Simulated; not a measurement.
# Tl3Tm, PBE: a self-consistent calculation at fixed positions

Program: an electronic-structure code (development build), plane waves with its own PAW datasets. The cell is a known structure type with other elements put in, then strained and with its atoms displaced. It was generated, and needn't be a real material.

## Input

Lengths are in Å, energies in eV and positions fractional. Keys for the starting density, mixing and convergence are left out.

```yaml
crystal:
  lattice:
    - [4.827139, -0.005647, -0.113854]
    - [-0.005647, 4.69256, -0.141934]
    - [-0.113854, -0.141934, 4.926672]
  atoms:
    - { symbol: Tl, position: [0.967345, 0.565565, 0.465969] }
    - { symbol: Tl, position: [0.479669, 0.991822, 0.493455] }
    - { symbol: Tl, position: [0.478457, 0.480605, 0.975125] }
    - { symbol: Tm, position: [0.925301, 0.953334, 0.041521] }
kpoints:
  mp_grid: { grid: [4, 4, 4], shift: [0.0, 0.0, 0.5] }
magnetization:
  spin_polarized: false
scf:
  occupations: { method: fermi_dirac }
  lower_state_search: "off"
hamiltonian:
  pseudopotentials: { kind: paw }
  xc: pbe
basis:
  ecutwfc: 420
```

## Result

- Free energy: -47244.2877 eV per cell, -11811.0719 eV per atom (its zero depends on the PAW datasets)
- Energy extrapolated to zero smearing: -47244.0886 eV per cell
- Valence electrons: 62
- k-points at the start of the run: 32
- Spin: not polarised

Electrons near each atom are the smooth valence density's integral over a sphere (radii in Å: Tl 1.40, Tm 1.40). The spheres may overlap, only waves up to 11 Å⁻¹ are summed, and the values aren't ionic charges.

| Atom | Electrons |
|---|---|
| Tl 1 | 11.36 |
| Tl 2 | 11.31 |
| Tl 3 | 11.31 |
| Tm 4 | 20.89 |

Long-wave Fourier components of the smooth valence density, as its integral over the cell times exp(-iG·r), in electrons:

| h k l | d, Å | Re | Im |
|---|---|---|---|
| 0 0 1 | 4.916 | 8.85 | -6.01 |
| 1 0 0 | 4.823 | 7.24 | 8.16 |
| 0 1 0 | 4.686 | 9.40 | 8.78 |
| 1 0 -1 | 3.526 | 4.62 | 12.4 |
| 0 1 -1 | 3.497 | 4.91 | 4.52 |
| 1 -1 0 | 3.369 | 10.2 | -2.05 |
| 1 0 1 | 3.365 | 9.49 | -0.61 |
| 1 1 0 | 3.354 | 4.34 | 13.7 |
| 0 1 1 | 3.296 | 9.11 | -3.73 |
| 1 1 -1 | 2.872 | 27.0 | 12.0 |
| 1 -1 1 | 2.792 | 31.8 | 5.21 |
| 1 -1 -1 | 2.766 | 31.8 | 8.15 |
| 1 1 1 | 2.679 | 30.3 | 10.8 |
| 0 0 2 | 2.458 | 27.3 | -2.63 |

This state isn't known to be the ground state.
